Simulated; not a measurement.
# SmBa2SbO6, PBE: a self-consistent calculation at fixed positions

Program: an electronic-structure code (development build), plane waves with its own PAW datasets. The cell is strained, with displaced atoms. It was generated, and needn't be a real material.

## Input

Lengths are in Å, energies in eV and positions fractional. Keys for the starting density, mixing and convergence are left out.

```yaml
crystal:
  lattice:
    - [0.013419, 4.195417, 4.191617]
    - [4.170514, 0.021471, 4.183566]
    - [4.198503, 4.215354, -0.006518]
  atoms:
    - { symbol: Sm, position: [0.507997, 0.49233, 0.51082] }
    - { symbol: Ba, position: [0.246605, 0.266068, 0.243258] }
    - { symbol: Ba, position: [0.743829, 0.755606, 0.74438] }
    - { symbol: Sb, position: [0.00082, 0.000289, 0.001172] }
    - { symbol: O, position: [0.767534, 0.230813, 0.23014] }
    - { symbol: O, position: [0.229755, 0.771929, 0.228121] }
    - { symbol: O, position: [0.233686, 0.757774, 0.764389] }
    - { symbol: O, position: [0.764009, 0.235212, 0.76596] }
    - { symbol: O, position: [0.232346, 0.24026, 0.758788] }
    - { symbol: O, position: [0.765818, 0.766215, 0.231276] }
kpoints:
  mp_grid: { grid: [4, 4, 4], shift: [0.5, 0.0, 0.0] }
magnetization:
  spin_polarized: false
scf:
  occupations: { method: fermi_dirac }
  lower_state_search: "off"
hamiltonian:
  pseudopotentials: { kind: paw }
  xc: pbe
basis:
  ecutwfc: 420
```

## Result

- Free energy: -30038.4207 eV per cell, -3003.8421 eV per atom (its zero depends on the PAW datasets)
- Energy extrapolated to zero smearing: -30038.0002 eV per cell
- Valence electrons: 87
- k-points at the start of the run: 32
- Spin: not polarised

Electrons near each atom are the smooth valence density's integral over a sphere (radii in Å: Sm 1.40, Ba 1.40, Sb 1.40, O 0.95). The spheres may overlap, only waves up to 11 Å⁻¹ are summed, and the values aren't ionic charges.

| Atom | Electrons |
|---|---|
| Sm 1 | 14.08 |
| Ba 2 | 7.37 |
| Ba 3 | 7.37 |
| Sb 4 | 14.26 |
| O 5 | 5.76 |
| O 6 | 5.75 |
| O 7 | 5.74 |
| O 8 | 5.76 |
| O 9 | 5.74 |
| O 10 | 5.75 |

Long-wave Fourier components of the smooth valence density, as its integral over the cell times exp(-iG·r), in electrons:

| h k l | d, Å | Re | Im |
|---|---|---|---|
| 0 0 1 | 4.857 | 2.96 | 0.79 |
| 1 1 1 | 4.846 | 3.22 | 0.75 |
| 1 0 0 | 4.826 | 2.86 | 0.56 |
| 0 1 0 | 4.813 | 2.14 | -0.57 |
| 1 0 1 | 4.194 | 21.9 | -2.09 |
| 1 1 0 | 4.191 | 21.9 | 0.79 |
| 0 1 1 | 4.178 | 21.9 | -0.48 |
| 1 1 2 | 2.975 | 15.3 | -1.58 |
| 2 1 1 | 2.965 | 15.2 | -1.11 |
| 0 1 -1 | 2.964 | 15.2 | 1.33 |
| 1 0 -1 | 2.964 | 15.3 | 0.54 |
| 1 2 1 | 2.954 | 15.1 | -1.56 |
| 1 -1 0 | 2.945 | 15.1 | -0.01 |
| 1 0 2 | 2.536 | -0.83 | 1.10 |

This state isn't known to be the ground state.
